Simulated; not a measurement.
# S6Yb4, PBE: a self-consistent calculation at fixed positions

Program: an electronic-structure code (development build), plane waves with its own PAW datasets. The cell matches entry 1537313 of the Crystallography Open Database, at 0.982 times its volume per atom.

## Input

Lengths are in Å, energies in eV and positions fractional. Keys for the starting density, mixing and convergence are left out.

```yaml
crystal:
  lattice:
    - [3.147933, -5.949178, 0.0]
    - [0.0, 3.807429, -5.550282]
    - [4.047615, 5.949178, 0.0]
  atoms:
    - { symbol: S, position: [0.55, 0.75, 0.75] }
    - { symbol: S, position: [0.25, 0.05, 0.75] }
    - { symbol: S, position: [0.95, 0.45, 0.75] }
    - { symbol: S, position: [0.45, 0.25, 0.25] }
    - { symbol: S, position: [0.75, 0.95, 0.25] }
    - { symbol: S, position: [0.05, 0.55, 0.25] }
    - { symbol: Yb, position: [0.35, 0.65, 0.05] }
    - { symbol: Yb, position: [0.15, 0.85, 0.45] }
    - { symbol: Yb, position: [0.65, 0.35, 0.95] }
    - { symbol: Yb, position: [0.85, 0.15, 0.55] }
kpoints:
  mp_grid: { grid: [3, 3, 3], shift: [0.0, 0.0, 0.0] }
magnetization:
  spin_polarized: false
scf:
  occupations: { method: fermi_dirac }
  lower_state_search: "off"
hamiltonian:
  pseudopotentials: { kind: paw }
  xc: pbe
basis:
  ecutwfc: 420
```

## Result

- Free energy: -60608.8869 eV per cell, -6060.8887 eV per atom (its zero depends on the PAW datasets)
- Energy extrapolated to zero smearing: -60608.5291 eV per cell
- Valence electrons: 132
- k-points at the start of the run: 6
- Spin: not polarised

Electrons near each atom are the smooth valence density's integral over a sphere (radii in Å: S 1.32, Yb 1.40). The spheres may overlap, only waves up to 11 Å⁻¹ are summed, and the values aren't ionic charges.

| Atom | Electrons |
|---|---|
| S 1 | 5.40 |
| S 2 | 5.40 |
| S 3 | 5.40 |
| S 4 | 5.40 |
| S 5 | 5.40 |
| S 6 | 5.40 |
| Yb 7 | 22.06 |
| Yb 8 | 22.06 |
| Yb 9 | 22.06 |
| Yb 10 | 22.06 |

Long-wave Fourier components of the smooth valence density, as its integral over the cell times exp(-iG·r), in electrons:

| h k l | d, Å | Re | Im |
|---|---|---|---|
| 0 1 1 | 4.906 | -28.4 | 0.00 |
| 1 0 -1 | 4.906 | -28.4 | 0.00 |
| 1 -1 0 | 4.906 | -28.4 | 0.00 |
| 1 -1 -2 | 3.583 | -55.4 | 0.00 |
| 1 0 1 | 3.583 | -55.4 | 0.00 |
| 0 1 -1 | 3.583 | -55.4 | 0.00 |
| 2 -1 -1 | 3.365 | 60.5 | 0.00 |
| 1 1 0 | 3.365 | 60.5 | 0.00 |
| 1 -2 -1 | 3.365 | 60.5 | 0.00 |
| 0 0 2 | 3.028 | 37.1 | 0.00 |
| 1 1 -1 | 2.942 | -12.9 | 0.00 |
| 1 -2 -2 | 2.942 | -12.9 | 0.00 |
| 2 -1 -2 | 2.942 | 12.9 | 0.00 |
| 1 1 1 | 2.942 | 12.9 | 0.00 |

This state isn't known to be the ground state.
